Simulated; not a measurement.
# Fe2S2, PBE +U: a self-consistent calculation at fixed positions

Program: an electronic-structure code (development build), plane waves with its own PAW datasets. The cell is a known structure type with other elements put in, at an estimated volume. It was generated, and needn't be a real material.

## Input

Lengths are in Å, energies in eV and positions fractional. Keys for the starting density, mixing and convergence are left out.

```yaml
crystal:
  lattice:
    - [5.14719146, 2.57359573, 2.57359573]
    - [2.57359573, 5.14719146, 2.57359573]
    - [2.57359573, 2.57359573, 5.14719146]
  symmetry: { detect: false, time_reversal: true }
  atoms:
    - { symbol: Fe, position: [0.0, 0.0, 0.0], spin: 4.0 }
    - { symbol: Fe, position: [0.5, 0.5, 0.5], spin: -4.0 }
    - { symbol: S, position: [0.25, 0.25, 0.25] }
    - { symbol: S, position: [0.75, 0.75, 0.75] }
kpoints:
  mp_grid: { grid: [6, 6, 6], shift: [0.0, 0.0, 0.0] }
magnetization:
  spin_polarized: true
scf:
  occupations: { method: fermi_dirac, width: 0.0122 }
hamiltonian:
  pseudopotentials: { kind: paw }
  xc: pbe
  hubbard:
    projectors: all-electron-ortho-atomic
    sites: [{ species: Fe, l: d, u_eff: 5.26 }]
basis:
  ecutwfc: 420
```

## Result

- Free energy: -10762.7364 eV per cell, -2690.6841 eV per atom (its zero depends on the PAW datasets)
- Energy extrapolated to zero smearing: -10762.7364 eV per cell
- Valence electrons: 44
- k-points at the start of the run: 112
- Spin: collinear
- Total spin moment of the cell: about 0.0 μB

Electrons near each atom are the smooth valence density's integral over a sphere (radii in Å: Fe 1.40, S 1.32). The spheres may overlap, only waves up to 11 Å⁻¹ are summed, and the values aren't ionic charges. The spin moments are the program's own, from other spheres that don't overlap.

| Atom | Electrons | Spin moment, μB |
|---|---|---|
| Fe 1 | 15.01 | 3.56 |
| Fe 2 | 15.01 | -3.56 |
| S 3 | 5.47 | 0.00 |
| S 4 | 5.47 | 0.00 |

Long-wave Fourier components of the smooth valence density, as the integral over the cell of the density times exp(-iG·r), in electrons:

| h k l | d, Å | Re | Im |
|---|---|---|---|
| 1 0 0 | 3.104 | 0.09 | 0.00 |
| 0 1 0 | 3.104 | -0.09 | 0.00 |
| 2 2 2 | 2.972 | 17.1 | 0.00 |
| 0 1 1 | 2.972 | 17.2 | 0.00 |
| 1 0 1 | 2.972 | 17.2 | 0.00 |
| 1 1 0 | 2.972 | 17.3 | 0.00 |
| 1 1 2 | 2.574 | 24.4 | 0.00 |
| 2 1 1 | 2.574 | 24.4 | 0.00 |
| 1 2 1 | 2.574 | 24.4 | 0.00 |
| 2 1 2 | 2.362 | -0.10 | 0.00 |
| 1 2 2 | 2.362 | 0.10 | 0.00 |
| 2 3 2 | 1.981 | -0.12 | 0.00 |
| 3 2 2 | 1.981 | 0.12 | 0.00 |
| 1 0 -1 | 1.820 | 16.4 | 0.00 |

This state isn't known to be the ground state.
